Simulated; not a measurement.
# Eu2Zn2Sn2, r2SCAN: a self-consistent calculation at fixed positions

Program: an electronic-structure code (development build), plane waves with its own PAW datasets. The cell is a known structure type with other elements put in, then strained and with its atoms displaced. It was generated, and needn't be a real material.

## Input

Lengths are in Å, energies in eV and positions fractional. Keys for the starting density, mixing and convergence are left out.

```yaml
crystal:
  lattice:
    - [2.446137, 4.227426, 0.119124]
    - [-2.448806, 4.228966, -0.006792]
    - [0.202484, 0.104293, 7.872695]
  atoms:
    - { symbol: Eu, position: [0.049959, 0.097059, 0.295174] }
    - { symbol: Eu, position: [0.09474, 0.890514, 0.724933] }
    - { symbol: Zn, position: [0.436488, 0.257397, 0.081629] }
    - { symbol: Zn, position: [0.733333, 0.622971, 0.548437] }
    - { symbol: Sn, position: [0.348909, 0.355804, 0.488369] }
    - { symbol: Sn, position: [0.743475, 0.603997, 0.926892] }
kpoints:
  mp_grid: { grid: [4, 4, 3], shift: [0.0, 0.0, 0.0] }
magnetization:
  spin_polarized: false
scf:
  occupations: { method: fermi_dirac }
  lower_state_search: standard
hamiltonian:
  pseudopotentials: { kind: paw }
  xc: r2scan
basis:
  ecutwfc: 500
```

## Result

- Free energy: -36275.7038 eV per cell, -6045.9506 eV per atom (its zero depends on the PAW datasets)
- Energy extrapolated to zero smearing: -36275.5444 eV per cell
- Valence electrons: 86
- k-points at the start of the run: 26
- Spin: not polarised

Electrons near each atom are the smooth valence density's integral over a sphere (radii in Å: Eu 1.40, Zn 1.40, Sn 1.40). The spheres may overlap, only waves up to 11 Å⁻¹ are summed, and the values aren't ionic charges.

| Atom | Electrons |
|---|---|
| Eu 1 | 14.77 |
| Eu 2 | 14.78 |
| Zn 3 | 11.05 |
| Zn 4 | 11.31 |
| Sn 5 | 12.45 |
| Sn 6 | 12.24 |

Long-wave Fourier components of the smooth valence density, as the integral over the cell of the density times exp(-iG·r), in electrons:

| h k l | d, Å | Re | Im |
|---|---|---|---|
| 0 0 1 | 7.863 | -8.88 | 3.01 |
| 0 1 0 | 4.236 | -2.72 | -4.09 |
| 1 0 0 | 4.230 | 5.17 | -2.80 |
| 1 1 0 | 4.227 | 1.06 | -5.63 |
| 0 0 2 | 3.931 | 7.78 | -1.62 |
| 1 0 1 | 3.818 | -12.5 | 9.74 |
| 0 1 -1 | 3.779 | 24.5 | 4.25 |
| 1 1 1 | 3.765 | -2.31 | 3.01 |
| 1 1 -1 | 3.683 | -4.23 | -1.42 |
| 0 1 1 | 3.682 | -21.9 | -5.97 |
| 1 0 -1 | 3.638 | 0.66 | 3.13 |
| 1 0 2 | 2.966 | -28.2 | 19.7 |
| 0 1 -2 | 2.928 | -25.3 | -3.81 |
| 1 1 2 | 2.918 | -13.0 | 9.25 |

This state isn't known to be the ground state. Spin polarisation was switched off, and a magnetic state may lie much lower.
